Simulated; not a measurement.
# Zn2Pd8Nb2, r2SCAN: a self-consistent calculation at fixed positions

Program: an electronic-structure code (development build), plane waves with its own PAW datasets. The cell is a stack of two films. It was generated, and needn't be a real material.

## Input

Lengths are in Å, energies in eV and positions fractional. Keys for the starting density, mixing and convergence are left out.

```yaml
crystal:
  lattice:
    - [3.910944, -0.080223, -0.004764]
    - [0.072658, -3.613737, -0.008392]
    - [-0.01561, 0.030361, 13.359648]
  atoms:
    - { symbol: Zn, position: [0.088918, 0.802315, 0.074496] }
    - { symbol: Zn, position: [0.597909, 0.795688, 0.222275] }
    - { symbol: Pd, position: [0.084732, 0.29217, 0.220209] }
    - { symbol: Pd, position: [0.57203, 0.298823, 0.07354] }
    - { symbol: Nb, position: [0.721462, 0.032006, 0.571935] }
    - { symbol: Nb, position: [0.219974, 0.532657, 0.887093] }
    - { symbol: Pd, position: [0.728344, 0.524537, 0.413509] }
    - { symbol: Pd, position: [0.220197, 0.024976, 0.729591] }
    - { symbol: Pd, position: [0.208011, 0.041602, 0.412723] }
    - { symbol: Pd, position: [0.729375, 0.542951, 0.733356] }
    - { symbol: Pd, position: [0.220202, 0.54007, 0.570521] }
    - { symbol: Pd, position: [0.733026, 0.049724, 0.887465] }
kpoints:
  mp_grid: { grid: [5, 5, 2], shift: [0.0, 0.0, 0.0] }
magnetization:
  spin_polarized: false
scf:
  occupations: { method: fermi_dirac, width: 0.1071 }
  lower_state_search: "off"
hamiltonian:
  pseudopotentials: { kind: paw }
  xc: r2scan
basis:
  ecutwfc: 500
```

## Result

- Free energy: -71667.5140 eV per cell, -5972.2928 eV per atom (its zero depends on the PAW datasets)
- Energy extrapolated to zero smearing: -71667.4137 eV per cell
- Valence electrons: 194
- k-points at the start of the run: 26
- Spin: not polarised

Electrons near each atom are the smooth valence density's integral over a sphere (radii in Å: Zn 1.40, Pd 1.40, Nb 1.40). The spheres may overlap, only waves up to 11 Å⁻¹ are summed, and the values aren't ionic charges.

| Atom | Electrons |
|---|---|
| Zn 1 | 11.40 |
| Zn 2 | 11.28 |
| Pd 3 | 17.37 |
| Pd 4 | 17.40 |
| Nb 5 | 11.28 |
| Nb 6 | 11.27 |
| Pd 7 | 17.41 |
| Pd 8 | 17.57 |
| Pd 9 | 17.41 |
| Pd 10 | 17.58 |
| Pd 11 | 17.60 |
| Pd 12 | 17.57 |

Long-wave Fourier components of the smooth valence density, as its integral over the cell times exp(-iG·r), in electrons:

| h k l | d, Å | Re | Im |
|---|---|---|---|
| 0 0 1 | 13.360 | -6.89 | 7.24 |
| 0 0 2 | 6.680 | -4.46 | -4.41 |
| 0 0 3 | 4.453 | -14.6 | -16.3 |
| 1 0 0 | 3.909 | 3.49 | 0.08 |
| 1 0 -1 | 3.754 | -3.03 | 10.9 |
| 1 0 1 | 3.749 | -7.72 | 7.50 |
| 0 1 0 | 3.611 | -2.08 | -8.47 |
| 0 1 -1 | 3.490 | 13.6 | -9.09 |
| 0 1 1 | 3.482 | 0.30 | -3.94 |
| 1 0 -2 | 3.377 | 4.68 | -2.73 |
| 1 0 2 | 3.370 | -14.7 | 1.20 |
| 0 0 4 | 3.340 | -5.38 | 12.2 |
| 0 1 -2 | 3.183 | -3.37 | -8.66 |
| 0 1 2 | 3.171 | -1.93 | 8.20 |

This state isn't known to be the ground state.
